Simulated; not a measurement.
# EuKS2, PBE with spin-orbit coupling: a self-consistent calculation at fixed positions

Program: an electronic-structure code (development build), plane waves with its own PAW datasets. The cell is strained, with displaced atoms. It was generated, and needn't be a real material.

## Input

Lengths are in Å, energies in eV and positions fractional. Keys for the starting density, mixing and convergence are left out.

```yaml
crystal:
  lattice:
    - [4.078321, 0.016905, 0.019489]
    - [-2.02452, 3.652671, 0.003689]
    - [-1.999689, 1.239453, 7.152729]
  atoms:
    - { symbol: Eu, position: [0.55892, 0.521555, 0.487766], spin: 7, spin_axis: [-0.26557, 0.16461, 0.94993] }
    - { symbol: K, position: [0.943116, 0.022514, 0.011066] }
    - { symbol: S, position: [0.240922, 0.722065, 0.698187] }
    - { symbol: S, position: [0.751815, 0.219148, 0.278346] }
kpoints:
  mp_grid: { grid: [5, 5, 3], shift: [0.0, 0.5, 0.0] }
magnetization:
  noncollinear: true
  spin_orbit: true
scf:
  occupations: { method: fermi_dirac }
hamiltonian:
  pseudopotentials: { kind: paw_fr }
  xc: pbe
basis:
  ecutwfc: 420
```

## Result

- Free energy: -12123.9608 eV per cell, -3030.9902 eV per atom (its zero depends on the PAW datasets)
- Energy extrapolated to zero smearing: -12123.8924 eV per cell
- Valence electrons: 38
- k-points at the start of the run: 75
- Spin: spinor wavefunctions
- Total spin moment of the cell: about (0.0, 0.5, 5.9) μB

Electrons near each atom are the smooth valence density's integral over a sphere (radii in Å: Eu 1.40, K 1.40, S 1.32). The spheres may overlap, only waves up to 11 Å⁻¹ are summed, and the values aren't ionic charges. The spin moments are the program's own, under a smooth weight round each atom that overlaps its neighbours', so an atom can show some of a neighbour's spin and they needn't add up to the total.

| Atom | Electrons | Spin moment (x, y, z), μB |
|---|---|---|
| Eu 1 | 14.73 | 0.01, 0.48, 5.95 |
| K 2 | 7.89 | 0.00, 0.00, -0.01 |
| S 3 | 5.34 | 0.00, -0.01, -0.13 |
| S 4 | 5.38 | 0.00, -0.01, -0.11 |

Long-wave Fourier components of the smooth valence density, as its integral over the cell times exp(-iG·r), in electrons:

| h k l | d, Å | Re | Im |
|---|---|---|---|
| 0 0 1 | 7.158 | -9.71 | -1.88 |
| 0 1 0 | 3.604 | -5.11 | 0.68 |
| 0 0 2 | 3.579 | 10.6 | -0.01 |
| 1 0 0 | 3.533 | -4.52 | 6.01 |
| 1 -1 -1 | 3.500 | -4.09 | 6.07 |
| 0 1 1 | 3.473 | 10.0 | -3.52 |
| 1 0 -1 | 3.380 | 8.32 | -1.97 |
| 1 -1 0 | 3.376 | 8.82 | 1.25 |
| 0 1 -1 | 3.014 | 19.8 | -1.81 |
| 1 0 1 | 2.992 | 19.2 | -0.82 |
| 1 -1 -2 | 2.955 | 17.2 | -2.07 |
| 0 1 2 | 2.796 | -2.37 | -0.70 |
| 1 -1 1 | 2.743 | -3.20 | 3.23 |
| 1 0 -2 | 2.732 | -1.56 | 6.39 |

This state isn't known to be the ground state.
